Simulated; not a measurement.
# V2Rh6, r2SCAN: a self-consistent calculation at fixed positions

Program: an electronic-structure code (development build), plane waves with its own PAW datasets. The cell is strained, with displaced atoms. It was generated, and needn't be a real material.

## Input

Lengths are in Å, energies in eV and positions fractional. Keys for the starting density, mixing and convergence are left out.

```yaml
crystal:
  lattice:
    - [7.728979, -0.130117, -0.180258]
    - [-0.065059, 3.696702, -0.063018]
    - [-0.090129, -0.063018, 3.692159]
  atoms:
    - { symbol: V, position: [0.000352, 0.979681, 0.991185] }
    - { symbol: V, position: [0.502378, 0.989227, 0.987323] }
    - { symbol: Rh, position: [0.004144, 0.494506, 0.516353] }
    - { symbol: Rh, position: [0.49193, 0.491466, 0.476285] }
    - { symbol: Rh, position: [0.259915, 0.985969, 0.496639] }
    - { symbol: Rh, position: [0.75336, 0.000172, 0.511988] }
    - { symbol: Rh, position: [0.250065, 0.489716, 0.005898] }
    - { symbol: Rh, position: [0.754091, 0.499127, 0.004965] }
kpoints:
  mp_grid: { grid: [3, 5, 5], shift: [0.0, 0.5, 0.0] }
magnetization:
  spin_polarized: false
scf:
  occupations: { method: fermi_dirac, width: 0.0127 }
  lower_state_search: "off"
hamiltonian:
  pseudopotentials: { kind: paw }
  xc: r2scan
basis:
  ecutwfc: 500
```

## Result

- Free energy: -44328.3941 eV per cell, -5541.0493 eV per atom (its zero depends on the PAW datasets)
- Energy extrapolated to zero smearing: -44328.3929 eV per cell
- Valence electrons: 128
- k-points at the start of the run: 38
- Spin: not polarised

Electrons near each atom are the smooth valence density's integral over a sphere (radii in Å: V 1.40, Rh 1.40). The spheres may overlap, only waves up to 11 Å⁻¹ are summed, and the values aren't ionic charges.

| Atom | Electrons |
|---|---|
| V 1 | 12.46 |
| V 2 | 12.46 |
| Rh 3 | 16.63 |
| Rh 4 | 16.65 |
| Rh 5 | 16.68 |
| Rh 6 | 16.61 |
| Rh 7 | 16.69 |
| Rh 8 | 16.61 |

Long-wave Fourier components of the smooth valence density, as the integral over the cell of the density times exp(-iG·r), in electrons:

| h k l | d, Å | Re | Im |
|---|---|---|---|
| 1 0 0 | 7.719 | -0.23 | -1.03 |
| 2 0 0 | 3.859 | -6.02 | 3.08 |
| 0 1 0 | 3.693 | -5.96 | 0.98 |
| 0 0 1 | 3.687 | -5.66 | 0.56 |
| 1 0 -1 | 3.392 | 1.99 | -1.76 |
| 1 -1 0 | 3.379 | -1.15 | 0.35 |
| 1 1 0 | 3.286 | -0.55 | 1.72 |
| 1 0 1 | 3.266 | -0.54 | 3.69 |
| 2 0 -1 | 2.733 | -4.40 | -2.61 |
| 2 -1 0 | 2.717 | -4.10 | -0.10 |
| 0 1 -1 | 2.657 | -4.15 | -1.83 |
| 2 1 0 | 2.622 | -3.98 | 0.85 |
| 2 0 1 | 2.604 | -3.67 | -1.06 |
| 3 0 0 | 2.573 | 0.52 | -1.97 |

This state isn't known to be the ground state.
